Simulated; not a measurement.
# CrAsO4, a composed functional: a self-consistent calculation at fixed positions

Program: an electronic-structure code (development build), plane waves with its own PAW datasets. The cell is a known structure type with other elements put in, at an estimated volume. It was generated, and needn't be a real material.

## Input

Lengths are in Å, energies in eV and positions fractional. Keys for the starting density, mixing and convergence are left out.

```yaml
crystal:
  lattice:
    - [-2.46556, 2.46556, 3.341085]
    - [2.46556, -2.46556, 3.341085]
    - [2.46556, 2.46556, -3.341085]
  atoms:
    - { symbol: Cr, position: [0.0, 0.0, 0.0], spin: 3.0 }
    - { symbol: As, position: [0.25, 0.75, 0.5] }
    - { symbol: O, position: [0.389, 0.35, 0.503] }
    - { symbol: O, position: [0.65, 0.153, 0.039] }
    - { symbol: O, position: [0.847, 0.886, 0.497] }
    - { symbol: O, position: [0.114, 0.611, 0.961] }
kpoints:
  mp_grid: { grid: [5, 5, 5], shift: [0, 0, 0] }
magnetization:
  spin_polarized: true
scf:
  occupations: { method: fermi_dirac }
hamiltonian:
  pseudopotentials: { kind: paw }
  xc: { exchange: pbesol, correlation: pbesol, exx: { coeff: 0.411 } }
basis:
  ecutwfc: 420
```

## Result

- Free energy: -10443.8264 eV per cell, -1740.6377 eV per atom (its zero depends on the PAW datasets)
- Energy extrapolated to zero smearing: -10443.8264 eV per cell
- Valence electrons: 53
- k-points at the start of the run: 21
- Spin: collinear
- Total spin moment of the cell: about 1.0 μB

Electrons near each atom are the smooth valence density's integral over a sphere (radii in Å: Cr 1.40, As 1.40, O 0.95). The spheres may overlap, only waves up to 11 Å⁻¹ are summed, and the values aren't ionic charges. The spin moments are the program's own, from other spheres that don't overlap.

| Atom | Electrons | Spin moment, μB |
|---|---|---|
| Cr 1 | 13.72 | 2.13 |
| As 2 | 13.83 | -0.01 |
| O 3 | 5.53 | -0.40 |
| O 4 | 5.53 | -0.40 |
| O 5 | 5.53 | -0.40 |
| O 6 | 5.53 | -0.40 |

Long-wave Fourier components of the smooth valence density, as its integral over the cell times exp(-iG·r), in electrons:

| h k l | d, Å | Re | Im |
|---|---|---|---|
| 0 1 -1 | 3.968 | 10.4 | -9.56 |
| 1 0 -1 | 3.968 | 10.4 | 9.56 |
| 1 0 0 | 3.968 | 10.4 | -9.56 |
| 0 1 0 | 3.968 | 10.4 | 9.56 |
| 0 0 1 | 3.487 | -1.01 | 0.00 |
| 1 -1 0 | 3.487 | -1.01 | 0.00 |
| 1 1 -1 | 3.341 | 0.98 | 0.00 |
| 1 -1 1 | 2.466 | 1.75 | 0.00 |
| 1 -1 -1 | 2.466 | 1.75 | 0.00 |
| 1 1 -2 | 2.412 | 16.3 | 14.6 |
| 2 0 -1 | 2.412 | 16.3 | -14.6 |
| 0 2 -1 | 2.412 | 16.3 | -14.6 |
| 1 1 0 | 2.412 | 16.3 | 14.6 |
| 0 1 -2 | 2.094 | 9.02 | 8.52 |

This state isn't known to be the ground state.
